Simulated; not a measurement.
# BaZn2Li2Ag2, PBE: a self-consistent calculation at fixed positions

Program: an electronic-structure code (development build), plane waves with its own PAW datasets. The cell is a known structure type with other elements put in, then strained and with its atoms displaced. It was generated, and needn't be a real material.

## Input

Lengths are in Å, energies in eV and positions fractional. Keys for the starting density, mixing and convergence are left out.

```yaml
crystal:
  lattice:
    - [4.654557, 0.004789, 0.00051]
    - [-2.323131, 4.064439, 0.002527]
    - [-0.001801, -2.705143, 8.853835]
  atoms:
    - { symbol: Ba, position: [0.996285, 0.988938, 0.999729] }
    - { symbol: Zn, position: [0.864772, 0.732209, 0.59612] }
    - { symbol: Zn, position: [0.11396, 0.268928, 0.407391] }
    - { symbol: Li, position: [0.431868, 0.882586, 0.282647] }
    - { symbol: Li, position: [0.555401, 0.115382, 0.714527] }
    - { symbol: Ag, position: [0.755124, 0.5092, 0.272301] }
    - { symbol: Ag, position: [0.237673, 0.497855, 0.732729] }
kpoints:
  mp_grid: { grid: [5, 5, 2], shift: [0.0, 0.0, 0.0] }
magnetization:
  spin_polarized: false
scf:
  occupations: { method: fermi_dirac }
  lower_state_search: "off"
hamiltonian:
  pseudopotentials: { kind: paw }
  xc: pbe
basis:
  ecutwfc: 420
```

## Result

- Free energy: -28179.0380 eV per cell, -4025.5769 eV per atom (its zero depends on the PAW datasets)
- Energy extrapolated to zero smearing: -28178.9867 eV per cell
- Valence electrons: 78
- k-points at the start of the run: 26
- Spin: not polarised

Electrons near each atom are the smooth valence density's integral over a sphere (radii in Å: Ba 1.40, Zn 1.40, Li 1.40, Ag 1.40). The spheres may overlap, only waves up to 11 Å⁻¹ are summed, and the values aren't ionic charges.

| Atom | Electrons |
|---|---|
| Ba 1 | 7.36 |
| Zn 2 | 11.00 |
| Zn 3 | 11.00 |
| Li 4 | 2.66 |
| Li 5 | 2.66 |
| Ag 6 | 18.03 |
| Ag 7 | 18.03 |

Long-wave Fourier components of the smooth valence density, as its integral over the cell times exp(-iG·r), in electrons:

| h k l | d, Å | Re | Im |
|---|---|---|---|
| 0 0 1 | 8.856 | -16.0 | 0.28 |
| 0 0 2 | 4.428 | -21.2 | 0.74 |
| 0 1 -1 | 4.019 | 17.0 | 0.43 |
| 1 0 0 | 3.998 | 16.5 | 0.92 |
| 1 -1 0 | 3.991 | 12.4 | 0.44 |
| 0 1 0 | 3.890 | -23.5 | 1.03 |
| 1 0 -1 | 3.867 | -25.7 | -1.23 |
| 1 -1 1 | 3.861 | -23.3 | -1.05 |
| 0 1 -2 | 3.466 | 12.4 | 0.23 |
| 1 0 1 | 3.455 | 13.1 | -0.73 |
| 1 -1 -1 | 3.450 | 14.1 | 0.06 |
| 0 1 1 | 3.232 | 1.76 | 0.26 |
| 1 0 -2 | 3.216 | 4.67 | -0.20 |
| 1 -1 2 | 3.213 | 4.81 | -0.36 |

This state isn't known to be the ground state.
